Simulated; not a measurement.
# F6SnCd, a composed functional: a self-consistent calculation at fixed positions

Program: an electronic-structure code (development build), plane waves with its own PAW datasets. The cell is a crystal's, with a point defect. It was generated, and needn't be a real material.

## Input

Lengths are in Å, energies in eV and positions fractional. Keys for the starting density, mixing and convergence are left out.

```yaml
crystal:
  lattice:
    - [5.106457, -0.098246, 0.182085]
    - [-2.638312, 4.670838, -0.051291]
    - [0.220271, -3.039911, 4.929781]
  atoms:
    - { symbol: F, position: [0.410303, 0.228739, 0.225085] }
    - { symbol: F, position: [0.019437, 0.482212, 0.260915] }
    - { symbol: F, position: [0.836806, 0.829105, 0.224579] }
    - { symbol: Sn, position: [0.611435, 0.763914, 0.735513] }
    - { symbol: F, position: [0.992132, 0.58674, 0.77165] }
    - { symbol: F, position: [0.165879, 0.121408, 0.720949] }
    - { symbol: Cd, position: [0.457063, 0.979967, 0.470388] }
    - { symbol: F, position: [0.015552, 0.013845, 0.986503] }
kpoints:
  mp_grid: { grid: [4, 5, 4], shift: [0.0, 0.5, 0.5] }
magnetization:
  spin_polarized: false
scf:
  occupations: { method: fermi_dirac, width: 0.1051 }
  lower_state_search: "off"
hamiltonian:
  pseudopotentials: { kind: paw }
  xc: { exchange: rpw86, correlation: lyp }
basis:
  ecutwfc: 420
```

## Result

- Free energy: -19256.9194 eV per cell, -2407.1149 eV per atom (its zero depends on the PAW datasets)
- Energy extrapolated to zero smearing: -19256.7680 eV per cell
- Valence electrons: 76
- k-points at the start of the run: 40
- Spin: not polarised

Electrons near each atom are the smooth valence density's integral over a sphere (radii in Å: F 0.96, Sn 1.40, Cd 1.40). The spheres may overlap, only waves up to 11 Å⁻¹ are summed, and the values aren't ionic charges.

| Atom | Electrons |
|---|---|
| F 1 | 6.55 |
| F 2 | 6.55 |
| F 3 | 6.49 |
| Sn 4 | 11.98 |
| F 5 | 6.55 |
| F 6 | 6.61 |
| Cd 7 | 18.54 |
| F 8 | 6.57 |

Long-wave Fourier components of the smooth valence density, as its integral over the cell times exp(-iG·r), in electrons:

| h k l | d, Å | Re | Im |
|---|---|---|---|
| 0 0 1 | 4.947 | -9.90 | 1.63 |
| 0 1 -1 | 4.386 | -0.14 | -2.41 |
| 1 0 0 | 4.291 | -3.42 | -2.23 |
| 1 -1 0 | 4.276 | -0.43 | -3.81 |
| 1 -1 1 | 3.963 | 12.9 | 7.06 |
| 0 1 0 | 3.955 | 18.8 | 8.56 |
| 1 0 -1 | 3.670 | 20.8 | 3.20 |
| 1 0 1 | 2.935 | 17.6 | 4.90 |
| 0 1 -2 | 2.866 | 20.5 | -5.67 |
| 1 -1 -1 | 2.801 | 23.2 | -5.41 |
| 1 -2 1 | 2.681 | 8.61 | 4.55 |
| 1 1 -1 | 2.591 | 0.54 | 4.14 |
| 2 -1 0 | 2.547 | 0.24 | 3.19 |
| 1 -1 2 | 2.545 | -12.1 | -9.64 |

This state isn't known to be the ground state.
